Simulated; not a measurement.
# Be2Si, PBE: a self-consistent calculation at fixed positions

Program: an electronic-structure code (development build), plane waves with its own PAW datasets. The cell is a known structure type with other elements put in, then strained and with its atoms displaced. It was generated, and needn't be a real material.

## Input

Lengths are in Å, energies in eV and positions fractional. Keys for the starting density, mixing and convergence are left out.

```yaml
crystal:
  lattice:
    - [-0.012001, 2.667342, 2.640039]
    - [2.676866, -0.009864, 2.637902]
    - [2.680063, 2.668402, -0.013061]
  atoms:
    - { symbol: Be, position: [0.24489, 0.293194, 0.238485] }
    - { symbol: Be, position: [0.742212, 0.810203, 0.68266] }
    - { symbol: Si, position: [0.91416, 0.019289, 0.040152] }
kpoints:
  mp_grid: { grid: [6, 6, 6], shift: [0.0, 0.0, 0.5] }
magnetization:
  spin_polarized: false
scf:
  occupations: { method: cold, width: 0.0453 }
  lower_state_search: "off"
hamiltonian:
  pseudopotentials: { kind: paw }
  xc: pbe
basis:
  ecutwfc: 420
```

## Result

- Free energy: -820.0714 eV per cell, -273.3571 eV per atom (its zero depends on the PAW datasets)
- Energy extrapolated to zero smearing: -820.0714 eV per cell
- Valence electrons: 8
- k-points at the start of the run: 108
- Spin: not polarised

Electrons near each atom are the smooth valence density's integral over a sphere (radii in Å: Be 1.31, Si 1.40). The spheres may overlap, only waves up to 11 Å⁻¹ are summed, and the values aren't ionic charges.

| Atom | Electrons |
|---|---|
| Be 1 | 2.03 |
| Be 2 | 2.06 |
| Si 3 | 3.77 |

Long-wave Fourier components of the smooth valence density, as its integral over the cell times exp(-iG·r), in electrons:

| h k l | d, Å | Re | Im |
|---|---|---|---|
| 0 0 1 | 3.087 | 0.93 | -0.43 |
| 1 0 0 | 3.085 | 1.01 | 0.67 |
| 0 1 0 | 3.082 | 1.28 | -0.15 |
| 1 1 1 | 3.067 | 1.35 | 0.21 |
| 0 1 1 | 2.684 | -0.05 | -0.29 |
| 1 0 1 | 2.673 | 0.02 | 0.00 |
| 1 1 0 | 2.646 | -0.04 | 0.64 |
| 1 -1 0 | 1.897 | -0.08 | -0.06 |
| 1 1 2 | 1.891 | -0.13 | -0.02 |
| 1 0 -1 | 1.890 | -0.13 | -0.10 |
| 0 1 -1 | 1.884 | -0.14 | 0.00 |
| 1 2 1 | 1.879 | -0.04 | -0.02 |
| 2 1 1 | 1.876 | -0.06 | -0.07 |
| 1 -1 -1 | 1.619 | -0.15 | -0.21 |

This state isn't known to be the ground state.
